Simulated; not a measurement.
# NiKNa2O2, r2SCAN with spin-orbit coupling: a self-consistent calculation at fixed positions

Program: an electronic-structure code (development build), plane waves with its own PAW datasets. The cell is a known structure type with other elements put in, then strained and with its atoms displaced. It was generated, and needn't be a real material.

## Input

Lengths are in Å, energies in eV and positions fractional. Keys for the starting density, mixing and convergence are left out.

```yaml
crystal:
  lattice:
    - [-0.006034, 4.243452, 0.127459]
    - [4.396535, -0.006034, 0.010194]
    - [2.182421, 1.958303, -5.52664]
  atoms:
    - { symbol: Ni, position: [0.98169, 0.993981, 0.020245], spin: 2, spin_axis: [0.34883, 0.31301, -0.88337] }
    - { symbol: K, position: [0.605165, 0.589977, 0.828288] }
    - { symbol: Na, position: [0.240851, 0.759646, 0.45848] }
    - { symbol: Na, position: [0.759512, 0.28282, 0.48089] }
    - { symbol: O, position: [0.807959, 0.829104, 0.338699] }
    - { symbol: O, position: [0.175787, 0.148919, 0.697263] }
kpoints:
  mp_grid: { grid: [5, 5, 3], shift: [0.0, 0.5, 0.5] }
magnetization:
  noncollinear: true
  spin_orbit: true
scf:
  occupations: { method: fermi_dirac }
hamiltonian:
  pseudopotentials: { kind: paw_fr }
  xc: r2scan
basis:
  ecutwfc: 500
```

## Result

- Free energy: -11501.6882 eV per cell, -1916.9480 eV per atom (its zero depends on the PAW datasets)
- Energy extrapolated to zero smearing: -11501.6851 eV per cell
- Valence electrons: 57
- k-points at the start of the run: 75
- Spin: spinor wavefunctions
- Total spin moment of the cell: about (0.3, 0.3, -0.9) μB

Electrons near each atom are the smooth valence density's integral over a sphere (radii in Å: Ni 1.38, K 1.40, Na 1.40, O 0.95). The spheres may overlap, only waves up to 11 Å⁻¹ are summed, and the values aren't ionic charges. The spin moments are the program's own, under a smooth weight round each atom that overlaps its neighbours', so an atom can show some of a neighbour's spin and they needn't add up to the total.

| Atom | Electrons | Spin moment (x, y, z), μB |
|---|---|---|
| Ni 1 | 18.09 | 0.30, 0.27, -0.77 |
| K 2 | 7.88 | 0.00, 0.00, 0.01 |
| Na 3 | 8.46 | 0.00, 0.00, -0.01 |
| Na 4 | 8.41 | 0.00, 0.00, 0.00 |
| O 5 | 5.70 | 0.06, 0.05, -0.14 |
| O 6 | 5.63 | 0.05, 0.05, -0.13 |

Long-wave Fourier components of the smooth valence density, as its integral over the cell times exp(-iG·r), in electrons:

| h k l | d, Å | Re | Im |
|---|---|---|---|
| 0 0 1 | 5.588 | -0.82 | 1.88 |
| 0 1 0 | 4.098 | 14.6 | 4.51 |
| 0 1 1 | 4.085 | 17.5 | -4.61 |
| 1 0 0 | 4.042 | 15.4 | 5.84 |
| 1 0 1 | 3.888 | 14.5 | -3.48 |
| 1 -1 0 | 3.056 | 14.5 | -1.37 |
| 1 1 1 | 3.047 | 14.6 | -1.06 |
| 1 0 -1 | 2.883 | 5.12 | 6.53 |
| 0 1 -1 | 2.849 | 4.76 | 5.37 |
| 0 1 2 | 2.836 | 1.63 | -6.93 |
| 0 0 2 | 2.794 | 16.8 | 6.63 |
| 1 1 0 | 2.728 | 22.1 | -4.65 |
| 1 -1 -1 | 2.726 | 22.3 | -2.83 |
| 1 0 2 | 2.720 | 6.71 | -4.00 |

This state isn't known to be the ground state.
